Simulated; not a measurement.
# Cu4Sb4S8, LDA: a self-consistent calculation at fixed positions

Program: an electronic-structure code (development build), plane waves with its own PAW datasets. The cell matches entry 9008011 of the Crystallography Open Database, at 1.003 times its volume per atom.

## Input

Lengths are in Å, energies in eV and positions fractional. Keys for the starting density, mixing and convergence are left out.

```yaml
crystal:
  lattice:
    - [6.02683907, 0.0, 0.0]
    - [0.0, 3.7953068, 0.0]
    - [0.0, 0.0, 14.50145581]
  atoms:
    - { symbol: Cu, position: [0.75, 0.75, 0.175] }
    - { symbol: Cu, position: [0.75, 0.25, 0.675] }
    - { symbol: Cu, position: [0.25, 0.75, 0.325] }
    - { symbol: Cu, position: [0.25, 0.25, 0.825] }
    - { symbol: Sb, position: [0.228, 0.25, 0.0625] }
    - { symbol: Sb, position: [0.272, 0.75, 0.5625] }
    - { symbol: Sb, position: [0.728, 0.25, 0.4375] }
    - { symbol: Sb, position: [0.772, 0.75, 0.9375] }
    - { symbol: S, position: [0.625, 0.25, 0.097] }
    - { symbol: S, position: [0.875, 0.75, 0.597] }
    - { symbol: S, position: [0.125, 0.25, 0.403] }
    - { symbol: S, position: [0.375, 0.75, 0.903] }
    - { symbol: S, position: [0.125, 0.75, 0.175] }
    - { symbol: S, position: [0.375, 0.25, 0.675] }
    - { symbol: S, position: [0.625, 0.75, 0.325] }
    - { symbol: S, position: [0.875, 0.25, 0.825] }
kpoints:
  mp_grid: { grid: [3, 5, 2], shift: [0.5, 0.5, 0.0] }
magnetization:
  spin_polarized: true
scf:
  occupations: { method: fermi_dirac, width: 0.0407 }
hamiltonian:
  pseudopotentials: { kind: paw }
  xc: lda
basis:
  ecutwfc: 420
```

## Result

- Free energy: -58526.7665 eV per cell, -3657.9229 eV per atom (its zero depends on the PAW datasets)
- Energy extrapolated to zero smearing: -58526.7665 eV per cell
- Valence electrons: 184
- k-points at the start of the run: 12
- Spin: collinear, with every site's spin moment under 0.01 μB

Electrons near each atom are the smooth valence density's integral over a sphere (radii in Å: Cu 1.40, Sb 1.40, S 1.32). The spheres may overlap, only waves up to 11 Å⁻¹ are summed, and the values aren't ionic charges.

| Atom | Electrons |
|---|---|
| Cu 1 | 18.79 |
| Cu 2 | 18.79 |
| Cu 3 | 18.79 |
| Cu 4 | 18.79 |
| Sb 5 | 13.00 |
| Sb 6 | 13.00 |
| Sb 7 | 13.00 |
| Sb 8 | 13.00 |
| S 9 | 5.36 |
| S 10 | 5.36 |
| S 11 | 5.36 |
| S 12 | 5.36 |
| S 13 | 5.39 |
| S 14 | 5.39 |
| S 15 | 5.39 |
| S 16 | 5.39 |

Long-wave Fourier components of the smooth valence density, as its integral over the cell times exp(-iG·r), in electrons:

| h k l | d, Å | Re | Im |
|---|---|---|---|
| 0 0 2 | 7.251 | -9.69 | 0.00 |
| 1 0 1 | 5.565 | 1.38 | 0.00 |
| 1 0 -1 | 5.565 | 1.38 | 0.00 |
| 1 0 2 | 4.635 | 23.8 | 0.00 |
| 1 0 -2 | 4.635 | -23.8 | 0.00 |
| 1 0 3 | 3.771 | -4.99 | 0.00 |
| 1 0 -3 | 3.771 | -4.99 | 0.00 |
| 0 1 1 | 3.672 | 45.0 | 0.00 |
| 0 1 -1 | 3.672 | -45.0 | 0.00 |
| 0 0 4 | 3.625 | -33.7 | 0.00 |
| 1 1 1 | 3.136 | -50.3 | 0.00 |
| 1 1 -1 | 3.136 | -50.3 | 0.00 |
| 1 -1 1 | 3.136 | 50.3 | 0.00 |
| 1 -1 -1 | 3.136 | 50.3 | 0.00 |

This state isn't known to be the ground state.
